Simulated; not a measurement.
# YCoO3, a composed functional: a self-consistent calculation at fixed positions

Program: an electronic-structure code (development build), plane waves with its own PAW datasets. The cell is a known structure type with other elements put in, at an estimated volume. It was generated, and needn't be a real material.

## Input

Lengths are in Å, energies in eV and positions fractional. Keys for the starting density, mixing and convergence are left out.

```yaml
crystal:
  lattice:
    - [3.76204025, 0.0, 0.0]
    - [0.0, 3.76204025, 0.0]
    - [0.0, 0.0, 3.76204025]
  atoms:
    - { symbol: "Y", position: [0.0, 0.0, 0.0] }
    - { symbol: Co, position: [0.5, 0.5, 0.5] }
    - { symbol: O, position: [0.5, 0.5, 0.0] }
    - { symbol: O, position: [0.0, 0.5, 0.5] }
    - { symbol: O, position: [0.5, 0.0, 0.5] }
kpoints:
  mp_grid: { grid: [5, 5, 5], shift: [0.0, 0.0, 0.0] }
magnetization:
  spin_polarized: false
scf:
  occupations: { method: gaussian, width: 0.0542 }
  lower_state_search: "off"
hamiltonian:
  pseudopotentials: { kind: paw }
  xc: { exchange: r2scan, correlation: pbe }
basis:
  ecutwfc: 500
```

## Result

- Free energy: -10700.5520 eV per cell, -2140.1104 eV per atom (its zero depends on the PAW datasets)
- Energy extrapolated to zero smearing: -10700.5520 eV per cell
- Valence electrons: 46
- k-points at the start of the run: 10
- Spin: not polarised

Electrons near each atom are the smooth valence density's integral over a sphere (radii in Å: Y 1.40, Co 1.39, O 0.95). The spheres may overlap, only waves up to 11 Å⁻¹ are summed, and the values aren't ionic charges.

| Atom | Electrons |
|---|---|
| Y 1 | 8.56 |
| Co 2 | 18.15 |
| O 3 | 5.77 |
| O 4 | 5.77 |
| O 5 | 5.77 |

Long-wave Fourier components of the smooth valence density, as the integral over the cell of the density times exp(-iG·r), in electrons:

| h k l | d, Å | Re | Im |
|---|---|---|---|
| 0 0 1 | 3.762 | -12.3 | 0.00 |
| 0 1 0 | 3.762 | -12.3 | 0.00 |
| 1 0 0 | 3.762 | -12.3 | 0.00 |
| 0 1 1 | 2.660 | 11.9 | 0.00 |
| 0 1 -1 | 2.660 | 11.9 | 0.00 |
| 1 0 1 | 2.660 | 11.9 | 0.00 |
| 1 0 -1 | 2.660 | 11.9 | 0.00 |
| 1 1 0 | 2.660 | 11.9 | 0.00 |
| 1 -1 0 | 2.660 | 11.9 | 0.00 |
| 1 1 1 | 2.172 | 3.29 | 0.00 |
| 1 1 -1 | 2.172 | 3.29 | 0.00 |
| 1 -1 1 | 2.172 | 3.29 | 0.00 |
| 1 -1 -1 | 2.172 | 3.29 | 0.00 |
| 0 0 2 | 1.881 | 19.8 | 0.00 |

This state isn't known to be the ground state. Spin polarisation was switched off, and a magnetic state may lie much lower.
